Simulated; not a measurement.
# Cd2C2Cl2H2, LDA with spin-orbit coupling: a self-consistent calculation at fixed positions

Program: an electronic-structure code (development build), plane waves with its own PAW datasets. The cell is a known structure type with other elements put in, at an estimated volume. It was generated, and needn't be a real material.

## Input

Lengths are in Å, energies in eV and positions fractional. Keys for the starting density, mixing and convergence are left out.

```yaml
crystal:
  lattice:
    - [3.683516, 0.0, 0.0]
    - [-1.841758, 3.190018, 0.0]
    - [0.0, 0.0, 10.282746]
  atoms:
    - { symbol: Cd, position: [0.3333, 0.6667, 0.00791] }
    - { symbol: Cd, position: [0.6666, 0.3333, 0.50791] }
    - { symbol: C, position: [0.0, 0.0, 0.0892] }
    - { symbol: C, position: [0.0, 0.0, 0.5892] }
    - { symbol: Cl, position: [0.3333, 0.6667, 0.3433] }
    - { symbol: Cl, position: [0.6666, 0.3333, 0.8433] }
    - { symbol: H, position: [0.0, 0.0, 0.18] }
    - { symbol: H, position: [0.0, 0.0, 0.68] }
kpoints:
  mp_grid: { grid: [6, 6, 2], shift: [0.0, 0.0, 0.0] }
magnetization:
  noncollinear: true
  spin_orbit: true
scf:
  occupations: { method: fermi_dirac }
hamiltonian:
  pseudopotentials: { kind: paw_fr }
  xc: lda
total_charge: 1
basis:
  ecutwfc: 420
```

## Result

- Free energy: -18846.0312 eV per cell, -2355.7539 eV per atom (its zero depends on the PAW datasets)
- Energy extrapolated to zero smearing: -18845.9852 eV per cell
- Valence electrons: 63
- k-points at the start of the run: 26
- Spin: spinor wavefunctions, with every site's spin moment under 0.01 μB

Electrons near each atom are the smooth valence density's integral over a sphere (radii in Å: Cd 1.40, C 1.06, Cl 1.28, H 0.66). The spheres may overlap, only waves up to 11 Å⁻¹ are summed, and the values aren't ionic charges.

| Atom | Electrons |
|---|---|
| Cd 1 | 18.71 |
| Cd 2 | 18.71 |
| C 3 | 3.70 |
| C 4 | 3.70 |
| Cl 5 | 6.03 |
| Cl 6 | 6.03 |
| H 7 | 1.08 |
| H 8 | 1.08 |

Long-wave Fourier components of the smooth valence density, as its integral over the cell times exp(-iG·r), in electrons:

| h k l | d, Å | Re | Im |
|---|---|---|---|
| 0 0 2 | 5.141 | 31.5 | -0.30 |
| 1 0 0 | 3.190 | -11.5 | -0.01 |
| 1 -1 0 | 3.190 | -11.5 | -0.01 |
| 0 1 0 | 3.190 | -11.5 | 0.00 |
| 1 0 1 | 3.047 | -6.25 | -20.0 |
| 1 0 -1 | 3.047 | 6.26 | -20.0 |
| 1 -1 1 | 3.047 | 6.25 | 20.0 |
| 1 -1 -1 | 3.047 | -6.26 | 20.0 |
| 0 1 1 | 3.047 | 6.25 | 20.0 |
| 0 1 -1 | 3.047 | -6.25 | 20.0 |
| 1 0 2 | 2.711 | -10.2 | -5.91 |
| 1 0 -2 | 2.711 | -10.2 | 5.90 |
| 1 -1 2 | 2.711 | -10.2 | -5.91 |
| 1 -1 -2 | 2.711 | -10.2 | 5.90 |

This state isn't known to be the ground state.
